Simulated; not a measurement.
# GeRu, PBE: a self-consistent calculation at fixed positions

Program: an electronic-structure code (development build), plane waves with its own PAW datasets. The cell is a known structure type with other elements put in, at an estimated volume. It was generated, and needn't be a real material.

## Input

Lengths are in Å, energies in eV and positions fractional. Keys for the starting density, mixing and convergence are left out.

```yaml
crystal:
  lattice:
    - [3.08596, 0.0, 0.0]
    - [0.0, 3.08596, 0.0]
    - [0.0, 0.0, 3.08596]
  atoms:
    - { symbol: Ge, position: [0.5, 0.5, 0.5] }
    - { symbol: Ru, position: [0.0, 0.0, 0.0] }
kpoints:
  mp_grid: { grid: [6, 6, 6], shift: [0.0, 0.0, 0.0] }
magnetization:
  spin_polarized: false
scf:
  occupations: { method: cold, width: 0.1668 }
  lower_state_search: "off"
hamiltonian:
  pseudopotentials: { kind: paw }
  xc: pbe
basis:
  ecutwfc: 420
```

## Result

- Free energy: -10174.1408 eV per cell, -5087.0704 eV per atom (its zero depends on the PAW datasets)
- Energy extrapolated to zero smearing: -10174.1425 eV per cell
- Valence electrons: 30
- k-points at the start of the run: 20
- Spin: not polarised

Electrons near each atom are the smooth valence density's integral over a sphere (radii in Å: Ge 1.40, Ru 1.40). The spheres may overlap, only waves up to 11 Å⁻¹ are summed, and the values aren't ionic charges.

| Atom | Electrons |
|---|---|
| Ge 1 | 13.24 |
| Ru 2 | 15.08 |

Long-wave Fourier components of the smooth valence density, as the integral over the cell of the density times exp(-iG·r), in electrons:

| h k l | d, Å | Re | Im |
|---|---|---|---|
| 0 0 1 | 3.086 | 0.13 | 0.00 |
| 0 1 0 | 3.086 | 0.13 | 0.00 |
| 1 0 0 | 3.086 | 0.13 | 0.00 |
| 0 1 1 | 2.182 | 14.4 | 0.00 |
| 0 1 -1 | 2.182 | 14.4 | 0.00 |
| 1 0 1 | 2.182 | 14.4 | 0.00 |
| 1 0 -1 | 2.182 | 14.4 | 0.00 |
| 1 1 0 | 2.182 | 14.4 | 0.00 |
| 1 -1 0 | 2.182 | 14.4 | 0.00 |
| 1 1 1 | 1.782 | -1.93 | 0.00 |
| 1 1 -1 | 1.782 | -1.93 | 0.00 |
| 1 -1 1 | 1.782 | -1.93 | 0.00 |
| 1 -1 -1 | 1.782 | -1.93 | 0.00 |
| 0 0 2 | 1.543 | 9.08 | 0.00 |

This state isn't known to be the ground state.
